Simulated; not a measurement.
# HfGe6Fe6, PBE: a self-consistent calculation at fixed positions

Program: an electronic-structure code (development build), plane waves with its own PAW datasets. The cell is a slab in vacuum. It was generated, and needn't be a real material.

## Input

Lengths are in Å, energies in eV and positions fractional. Keys for the starting density, mixing and convergence are left out.

```yaml
crystal:
  lattice:
    - [4.988517, 0.0, 0.0]
    - [2.483013, -4.373611, 0.0]
    - [0.0, 0.0, 15.954379]
  atoms:
    - { symbol: Hf, position: [0.943671, 0.983282, 0.292838] }
    - { symbol: Ge, position: [0.368252, 0.359167, 0.050169] }
    - { symbol: Ge, position: [0.624974, 0.705945, 0.026248] }
    - { symbol: Ge, position: [0.285793, 0.314721, 0.298107] }
    - { symbol: Ge, position: [0.725397, 0.626685, 0.268128] }
    - { symbol: Ge, position: [0.99005, 0.969929, 0.481058] }
    - { symbol: Ge, position: [0.00634, 0.964414, 0.120761] }
    - { symbol: Fe, position: [0.516294, 0.443629, 0.430418] }
    - { symbol: Fe, position: [0.901188, 0.560753, 0.429714] }
    - { symbol: Fe, position: [0.496093, 0.954732, 0.411478] }
    - { symbol: Fe, position: [0.516145, 0.967792, 0.147223] }
    - { symbol: Fe, position: [0.987024, 0.553187, 0.162872] }
    - { symbol: Fe, position: [0.391239, 0.560968, 0.162188] }
kpoints:
  mp_grid: { grid: [4, 4, 1], shift: [0.0, 0.0, 0.0] }
magnetization:
  spin_polarized: false
scf:
  occupations: { method: fermi_dirac }
  lower_state_search: "off"
hamiltonian:
  pseudopotentials: { kind: paw }
  xc: pbe
basis:
  ecutwfc: 420
```

## Result

- Free energy: -68366.5137 eV per cell, -5258.9626 eV per atom (its zero depends on the PAW datasets)
- Energy extrapolated to zero smearing: -68366.1787 eV per cell
- Valence electrons: 206
- k-points at the start of the run: 10
- Spin: not polarised

Electrons near each atom are the smooth valence density's integral over a sphere (radii in Å: Hf 1.40, Ge 1.40, Fe 1.40). The spheres may overlap, only waves up to 11 Å⁻¹ are summed, and the values aren't ionic charges.

| Atom | Electrons |
|---|---|
| Hf 1 | 23.99 |
| Ge 2 | 13.31 |
| Ge 3 | 12.88 |
| Ge 4 | 13.24 |
| Ge 5 | 13.71 |
| Ge 6 | 12.84 |
| Ge 7 | 13.47 |
| Fe 8 | 15.65 |
| Fe 9 | 16.00 |
| Fe 10 | 16.02 |
| Fe 11 | 16.34 |
| Fe 12 | 16.94 |
| Fe 13 | 16.90 |

Long-wave Fourier components of the smooth valence density, as its integral over the cell times exp(-iG·r), in electrons:

| h k l | d, Å | Re | Im |
|---|---|---|---|
| 0 0 1 | 15.954 | -5.46 | -130 |
| 0 0 2 | 7.977 | 0.07 | -3.79 |
| 0 0 3 | 5.318 | -19.1 | -43.6 |
| 0 1 0 | 4.374 | -3.96 | 23.1 |
| 1 0 0 | 4.338 | -4.04 | 10.2 |
| 1 1 0 | 4.329 | -8.70 | 15.3 |
| 0 1 1 | 4.218 | 3.90 | 7.51 |
| 0 1 -1 | 4.218 | -23.4 | 5.97 |
| 1 0 1 | 4.186 | -10.7 | -15.9 |
| 1 0 -1 | 4.186 | -19.9 | -8.04 |
| 1 1 1 | 4.178 | 4.52 | 10.1 |
| 1 1 -1 | 4.178 | -21.3 | -5.06 |
| 0 0 4 | 3.989 | -5.17 | 17.8 |
| 0 1 2 | 3.835 | 4.51 | 5.85 |

This state isn't known to be the ground state.
